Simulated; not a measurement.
# YN, PBE: a self-consistent calculation at fixed positions

Program: an electronic-structure code (development build), plane waves with its own PAW datasets. The cell is a known structure type with other elements put in, at an estimated volume. It was generated, and needn't be a real material.

## Input

Lengths are in Å, energies in eV and positions fractional. Keys for the starting density, mixing and convergence are left out.

```yaml
crystal:
  lattice:
    - [0.0, 2.5117, 2.5117]
    - [2.5117, 0.0, 2.5117]
    - [2.5117, 2.5117, 0.0]
  atoms:
    - { symbol: "Y", position: [0.0, 0.0, 0.0] }
    - { symbol: "N", position: [0.5, 0.5, 0.5] }
kpoints:
  mp_grid: { grid: [6, 6, 6], shift: [0.0, 0.0, 0.0] }
magnetization:
  spin_polarized: false
scf:
  occupations: { method: cold, width: 0.1531 }
  lower_state_search: "off"
hamiltonian:
  pseudopotentials: { kind: paw }
  xc: pbe
basis:
  ecutwfc: 420
```

## Result

- Free energy: -4236.0035 eV per cell, -2118.0018 eV per atom (its zero depends on the PAW datasets)
- Energy extrapolated to zero smearing: -4236.0036 eV per cell
- Valence electrons: 16
- k-points at the start of the run: 16
- Spin: not polarised

Electrons near each atom are the smooth valence density's integral over a sphere (radii in Å: Y 1.40, N 1.02). The spheres may overlap, only waves up to 11 Å⁻¹ are summed, and the values aren't ionic charges.

| Atom | Electrons |
|---|---|
| Y 1 | 8.92 |
| N 2 | 4.76 |

Long-wave Fourier components of the smooth valence density, as its integral over the cell times exp(-iG·r), in electrons:

| h k l | d, Å | Re | Im |
|---|---|---|---|
| 0 0 1 | 2.900 | 1.66 | 0.00 |
| 0 1 0 | 2.900 | 1.66 | 0.00 |
| 1 0 0 | 2.900 | 1.66 | 0.00 |
| 1 1 1 | 2.900 | 1.66 | 0.00 |
| 0 1 1 | 2.512 | 7.16 | 0.00 |
| 1 0 1 | 2.512 | 7.16 | 0.00 |
| 1 1 0 | 2.512 | 7.16 | 0.00 |
| 1 2 1 | 1.776 | 3.69 | 0.00 |
| 2 1 1 | 1.776 | 3.69 | 0.00 |
| 0 1 -1 | 1.776 | 3.69 | 0.00 |
| 1 0 -1 | 1.776 | 3.69 | 0.00 |
| 1 1 2 | 1.776 | 3.69 | 0.00 |
| 1 -1 0 | 1.776 | 3.69 | 0.00 |
| 0 1 2 | 1.515 | 0.33 | 0.00 |

This state isn't known to be the ground state.
